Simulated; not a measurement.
# Sb2Na2Ti2O, r2SCAN +U with spin-orbit coupling: a self-consistent calculation at fixed positions

Program: an electronic-structure code (development build), plane waves with its own PAW datasets. The cell is strained, with displaced atoms. It was generated, and needn't be a real material.

## Input

Lengths are in Å, energies in eV and positions fractional. Keys for the starting density, mixing and convergence are left out.

```yaml
crystal:
  lattice:
    - [0.016518, 4.253333, 0.01844]
    - [4.281623, 0.016518, -0.00511]
    - [2.159258, 2.098162, -8.451441]
  atoms:
    - { symbol: Sb, position: [0.13858, 0.122677, 0.762157] }
    - { symbol: Sb, position: [0.881313, 0.819995, 0.253496] }
    - { symbol: Na, position: [0.305135, 0.27012, 0.390225] }
    - { symbol: Na, position: [0.691324, 0.715804, 0.654421] }
    - { symbol: Ti, position: [0.492734, 0.959644, 0.005707], spin: 1, spin_axis: [-0.60387, -0.47083, 0.64316] }
    - { symbol: Ti, position: [0.004927, 0.480414, 0.991326], spin: 1, spin_axis: [-0.60387, -0.47083, 0.64316] }
    - { symbol: O, position: [0.500669, 0.479822, 0.989792] }
kpoints:
  mp_grid: { grid: [4, 4, 2], shift: [0.0, 0.5, 0.5] }
magnetization:
  noncollinear: true
  spin_orbit: true
scf:
  occupations: { method: fermi_dirac }
hamiltonian:
  pseudopotentials: { kind: paw_fr }
  xc: r2scan
  hubbard:
    projectors: all-electron-ortho-atomic
    sites: [{ species: Ti, l: d, u_eff: 2.88 }]
basis:
  ecutwfc: 500
```

## Result

- Free energy: -21531.1239 eV per cell, -3075.8748 eV per atom (its zero depends on the PAW datasets)
- Energy extrapolated to zero smearing: -21531.1057 eV per cell
- Valence electrons: 78
- k-points at the start of the run: 32
- Spin: spinor wavefunctions
- Total spin moment of the cell: about (-1.3, -1.0, 1.4) μB

Electrons near each atom are the smooth valence density's integral over a sphere (radii in Å: Sb 1.40, Na 1.40, Ti 1.40, O 0.95). The spheres may overlap, only waves up to 11 Å⁻¹ are summed, and the values aren't ionic charges. The spin moments are the program's own, under a smooth weight round each atom that overlaps its neighbours', so an atom can show some of a neighbour's spin and they needn't add up to the total.

| Atom | Electrons | Spin moment (x, y, z), μB |
|---|---|---|
| Sb 1 | 13.32 | 0.04, 0.04, -0.05 |
| Sb 2 | 13.22 | 0.06, 0.05, -0.06 |
| Na 3 | 8.24 | 0.01, 0.00, -0.01 |
| Na 4 | 8.26 | 0.01, 0.00, -0.01 |
| Ti 5 | 10.77 | -0.61, -0.48, 0.65 |
| Ti 6 | 10.79 | -0.60, -0.47, 0.64 |
| O 7 | 5.74 | -0.02, -0.01, 0.02 |

Eigenvalues of the Hubbard occupation matrices (spin and orbital together):

- Ti 5 3d: 0.04 0.07 0.08 0.09 0.18 0.25 0.25 0.29 0.39 0.95
- Ti 6 3d: 0.05 0.07 0.09 0.10 0.18 0.25 0.25 0.30 0.38 0.94

Long-wave Fourier components of the smooth valence density, as its integral over the cell times exp(-iG·r), in electrons:

| h k l | d, Å | Re | Im |
|---|---|---|---|
| 0 0 1 | 8.458 | 17.3 | 2.14 |
| 0 0 2 | 4.229 | -0.85 | 3.61 |
| 0 1 1 | 4.153 | 4.28 | 2.71 |
| 0 1 0 | 4.148 | 4.98 | 2.72 |
| 1 0 0 | 4.133 | 5.13 | -1.71 |
| 1 0 1 | 4.116 | 4.67 | -1.16 |
| 0 1 2 | 3.414 | -1.56 | -5.71 |
| 1 0 -1 | 3.410 | -5.86 | 1.12 |
| 0 1 -1 | 3.406 | -8.83 | 0.01 |
| 1 0 2 | 3.381 | -4.39 | -1.30 |
| 1 1 1 | 3.029 | 20.4 | -2.02 |
| 1 -1 0 | 3.006 | 20.5 | -2.66 |
| 1 1 0 | 2.856 | -23.6 | -3.18 |
| 1 1 2 | 2.848 | -10.6 | -0.56 |

This state isn't known to be the ground state.
